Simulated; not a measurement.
# Ge2Cu2Sm, r2SCAN: a self-consistent calculation at fixed positions

Program: an electronic-structure code (development build), plane waves with its own PAW datasets. The cell is a known structure type with other elements put in, at an estimated volume. It was generated, and needn't be a real material.

## Input

Lengths are in Å, energies in eV and positions fractional. Keys for the starting density, mixing and convergence are left out.

```yaml
crystal:
  lattice:
    - [2.10968687, 3.65408217, 0.0]
    - [-2.10968687, 3.65408217, 0.0]
    - [0.0, 0.0, 6.75257791]
  atoms:
    - { symbol: Ge, position: [0.3333, 0.3334, 0.26545] }
    - { symbol: Ge, position: [0.6667, 0.6666, 0.73455] }
    - { symbol: Cu, position: [0.3333, 0.3334, 0.6423] }
    - { symbol: Cu, position: [0.6667, 0.6666, 0.3577] }
    - { symbol: Sm, position: [0.0, 0.0, 0.0] }
kpoints:
  mp_grid: { grid: [5, 5, 3], shift: [0.0, 0.0, 0.5] }
magnetization:
  spin_polarized: false
scf:
  occupations: { method: fermi_dirac }
  lower_state_search: standard
hamiltonian:
  pseudopotentials: { kind: paw }
  xc: r2scan
basis:
  ecutwfc: 500
```

## Result

- Free energy: -30122.4420 eV per cell, -6024.4884 eV per atom (its zero depends on the PAW datasets)
- Energy extrapolated to zero smearing: -30122.3194 eV per cell
- Valence electrons: 82
- k-points at the start of the run: 24
- Spin: not polarised

Electrons near each atom are the smooth valence density's integral over a sphere (radii in Å: Ge 1.40, Cu 1.40, Sm 1.40). The spheres may overlap, only waves up to 11 Å⁻¹ are summed, and the values aren't ionic charges.

| Atom | Electrons |
|---|---|
| Ge 1 | 13.08 |
| Ge 2 | 13.08 |
| Cu 3 | 18.52 |
| Cu 4 | 18.52 |
| Sm 5 | 13.65 |

Long-wave Fourier components of the smooth valence density, as the integral over the cell of the density times exp(-iG·r), in electrons:

| h k l | d, Å | Re | Im |
|---|---|---|---|
| 0 0 1 | 6.753 | -11.2 | 0.00 |
| 0 1 0 | 3.654 | -16.3 | 0.00 |
| 1 1 0 | 3.654 | -16.2 | 0.00 |
| 1 0 0 | 3.654 | -16.2 | 0.00 |
| 0 0 2 | 3.376 | -17.2 | 0.00 |
| 0 1 1 | 3.214 | 22.4 | 0.00 |
| 0 1 -1 | 3.214 | 16.6 | 0.00 |
| 1 1 1 | 3.214 | 16.5 | 0.00 |
| 1 1 -1 | 3.214 | 22.4 | 0.00 |
| 1 0 1 | 3.214 | 22.4 | 0.00 |
| 1 0 -1 | 3.214 | 16.5 | 0.00 |
| 0 1 2 | 2.480 | -1.08 | 0.00 |
| 0 1 -2 | 2.480 | 37.8 | 0.00 |
| 1 0 2 | 2.480 | -1.10 | 0.00 |

This state isn't known to be the ground state. Spin polarisation was switched off, and a magnetic state may lie much lower.
